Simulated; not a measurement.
# S2Zr, r2SCAN: a self-consistent calculation at fixed positions

Program: an electronic-structure code (development build), plane waves with its own PAW datasets. The cell is a known structure type with other elements put in, at an estimated volume. It was generated, and needn't be a real material.

## Input

Lengths are in Å, energies in eV and positions fractional. Keys for the starting density, mixing and convergence are left out.

```yaml
crystal:
  lattice:
    - [4.750632, 0.0, 0.0]
    - [-2.375316, 4.114171, 0.0]
    - [0.0, 0.0, 3.105491]
  atoms:
    - { symbol: S, position: [0.3333, 0.6667, 0.45] }
    - { symbol: S, position: [0.6667, 0.3333, 0.55] }
    - { symbol: Zr, position: [0.0, 0.0, 0.0] }
kpoints:
  mp_grid: { grid: [5, 5, 6], shift: [0.0, 0.0, 0.0] }
magnetization:
  spin_polarized: false
scf:
  occupations: { method: fermi_dirac }
  lower_state_search: "off"
hamiltonian:
  pseudopotentials: { kind: paw }
  xc: r2scan
basis:
  ecutwfc: 500
```

## Result

- Free energy: -6007.6292 eV per cell, -2002.5431 eV per atom (its zero depends on the PAW datasets)
- Energy extrapolated to zero smearing: -6007.6033 eV per cell
- Valence electrons: 24
- k-points at the start of the run: 48
- Spin: not polarised

Electrons near each atom are the smooth valence density's integral over a sphere (radii in Å: S 1.32, Zr 1.40). The spheres may overlap, only waves up to 11 Å⁻¹ are summed, and the values aren't ionic charges.

| Atom | Electrons |
|---|---|
| S 1 | 5.17 |
| S 2 | 5.17 |
| Zr 3 | 9.66 |

Long-wave Fourier components of the smooth valence density, as its integral over the cell times exp(-iG·r), in electrons:

| h k l | d, Å | Re | Im |
|---|---|---|---|
| 0 1 0 | 4.114 | 3.93 | 0.00 |
| 1 0 0 | 4.114 | 3.93 | 0.00 |
| 1 -1 0 | 4.114 | 3.93 | 0.00 |
| 0 0 1 | 3.106 | 0.63 | 0.00 |
| 0 1 1 | 2.479 | 6.92 | 0.00 |
| 0 1 -1 | 2.479 | 5.09 | 0.00 |
| 1 0 1 | 2.479 | 5.09 | 0.00 |
| 1 0 -1 | 2.479 | 6.92 | 0.00 |
| 1 -1 1 | 2.479 | 6.92 | 0.00 |
| 1 -1 -1 | 2.479 | 5.10 | 0.00 |
| 1 1 0 | 2.375 | 7.47 | 0.00 |
| 1 -2 0 | 2.375 | 7.47 | 0.00 |
| 2 -1 0 | 2.375 | 7.47 | 0.00 |
| 0 2 0 | 2.057 | 2.50 | 0.00 |

This state isn't known to be the ground state.
